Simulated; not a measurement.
# Sc2Ge2Au2, PBE: a self-consistent calculation at fixed positions

Program: an electronic-structure code (development build), plane waves with its own PAW datasets. The cell is a known structure type with other elements put in, then strained and with its atoms displaced. It was generated, and needn't be a real material.

## Input

Lengths are in Å, energies in eV and positions fractional. Keys for the starting density, mixing and convergence are left out.

```yaml
crystal:
  lattice:
    - [2.211193, 3.782438, -0.029951]
    - [-2.131492, 3.736423, 0.012982]
    - [-0.068221, -0.015568, 6.979022]
  atoms:
    - { symbol: Sc, position: [0.006064, 0.987577, 0.991527] }
    - { symbol: Sc, position: [0.9838, 0.025897, 0.504436] }
    - { symbol: Ge, position: [0.337024, 0.353163, 0.292736] }
    - { symbol: Ge, position: [0.673196, 0.663638, 0.798573] }
    - { symbol: Au, position: [0.333515, 0.341769, 0.714289] }
    - { symbol: Au, position: [0.656079, 0.666551, 0.198579] }
kpoints:
  mp_grid: { grid: [5, 5, 3], shift: [0.5, 0.0, 0.5] }
magnetization:
  spin_polarized: false
scf:
  occupations: { method: fermi_dirac }
  lower_state_search: "off"
hamiltonian:
  pseudopotentials: { kind: paw }
  xc: pbe
basis:
  ecutwfc: 420
```

## Result

- Free energy: -39164.5269 eV per cell, -6527.4211 eV per atom (its zero depends on the PAW datasets)
- Energy extrapolated to zero smearing: -39164.5008 eV per cell
- Valence electrons: 88
- k-points at the start of the run: 38
- Spin: not polarised

Electrons near each atom are the smooth valence density's integral over a sphere (radii in Å: Sc 1.40, Ge 1.40, Au 1.40). The spheres may overlap, only waves up to 11 Å⁻¹ are summed, and the values aren't ionic charges.

| Atom | Electrons |
|---|---|
| Sc 1 | 9.50 |
| Sc 2 | 9.45 |
| Ge 3 | 13.12 |
| Ge 4 | 13.19 |
| Au 5 | 18.06 |
| Au 6 | 18.04 |

Long-wave Fourier components of the smooth valence density, as the integral over the cell of the density times exp(-iG·r), in electrons:

| h k l | d, Å | Re | Im |
|---|---|---|---|
| 0 0 1 | 6.978 | 2.09 | 1.10 |
| 1 0 0 | 3.794 | -10.5 | 0.34 |
| 1 1 0 | 3.759 | -7.10 | 0.59 |
| 0 1 0 | 3.725 | -11.8 | 0.39 |
| 0 0 2 | 3.489 | -25.8 | -1.88 |
| 1 0 -1 | 3.361 | -4.57 | 8.31 |
| 1 1 -1 | 3.315 | 3.28 | -9.44 |
| 1 0 1 | 3.307 | 2.85 | 11.5 |
| 0 1 1 | 3.307 | 4.24 | 13.0 |
| 1 1 1 | 3.304 | -5.42 | -11.8 |
| 0 1 -1 | 3.267 | -4.85 | 11.5 |
| 1 0 -2 | 2.593 | 26.5 | 0.48 |
| 0 1 2 | 2.566 | 28.6 | 0.33 |
| 1 1 -2 | 2.562 | 26.3 | -2.40 |

This state isn't known to be the ground state.
